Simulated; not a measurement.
# Mn2O4, PBE: a self-consistent calculation at fixed positions

Program: an electronic-structure code (development build), plane waves with its own PAW datasets. The cell is a known structure type with other elements put in, at an estimated volume. It was generated, and needn't be a real material.

## Input

Lengths are in Å, energies in eV and positions fractional. Keys for the starting density, mixing and convergence are left out.

```yaml
crystal:
  lattice:
    - [4.52152165, 0.0, 0.0]
    - [0.0, 4.52152165, 0.0]
    - [0.0, 0.0, 2.97222984]
  atoms:
    - { symbol: Mn, position: [0.0, 0.0, 0.0], spin: 3.0 }
    - { symbol: Mn, position: [0.5, 0.5, 0.5], spin: -3.0 }
    - { symbol: O, position: [0.304, 0.304, 0.0] }
    - { symbol: O, position: [0.696, 0.696, 0.0] }
    - { symbol: O, position: [0.804, 0.196, 0.5] }
    - { symbol: O, position: [0.196, 0.804, 0.5] }
kpoints:
  mp_grid: { grid: [4, 4, 6], shift: [0.0, 0.0, 0.5] }
magnetization:
  spin_polarized: true
scf:
  occupations: { method: gaussian, width: 0.0793 }
hamiltonian:
  pseudopotentials: { kind: paw }
  xc: pbe
basis:
  ecutwfc: 420
```

## Result

- Free energy: -10067.3854 eV per cell, -1677.8976 eV per atom (its zero depends on the PAW datasets)
- Energy extrapolated to zero smearing: -10067.3840 eV per cell
- Valence electrons: 54
- k-points at the start of the run: 21
- Spin: collinear
- Total spin moment of the cell: about 0.0 μB

Electrons near each atom are the smooth valence density's integral over a sphere (radii in Å: Mn 1.40, O 0.95). The spheres may overlap, only waves up to 11 Å⁻¹ are summed, and the values aren't ionic charges. The spin moments are the program's own, from other spheres that don't overlap.

| Atom | Electrons | Spin moment, μB |
|---|---|---|
| Mn 1 | 15.32 | 2.35 |
| Mn 2 | 15.32 | -2.35 |
| O 3 | 5.65 | -0.04 |
| O 4 | 5.65 | -0.04 |
| O 5 | 5.65 | 0.04 |
| O 6 | 5.65 | 0.04 |

Long-wave Fourier components of the smooth valence density, as its integral over the cell times exp(-iG·r), in electrons:

| h k l | d, Å | Re | Im |
|---|---|---|---|
| 1 1 0 | 3.197 | 23.0 | 0.00 |
| 1 -1 0 | 3.197 | 23.0 | 0.00 |
| 0 1 1 | 2.484 | 12.8 | 0.00 |
| 0 1 -1 | 2.484 | 12.8 | 0.00 |
| 1 0 1 | 2.484 | 12.8 | 0.00 |
| 1 0 -1 | 2.484 | 12.8 | 0.00 |
| 0 2 0 | 2.261 | 5.91 | 0.00 |
| 2 0 0 | 2.261 | 5.91 | 0.00 |
| 1 1 1 | 2.177 | -11.9 | 0.00 |
| 1 1 -1 | 2.177 | -11.9 | 0.00 |
| 1 -1 1 | 2.177 | 11.9 | 0.00 |
| 1 -1 -1 | 2.177 | 11.9 | 0.00 |
| 1 2 0 | 2.022 | 7.22 | 0.00 |
| 1 -2 0 | 2.022 | -7.22 | 0.00 |

This state isn't known to be the ground state.
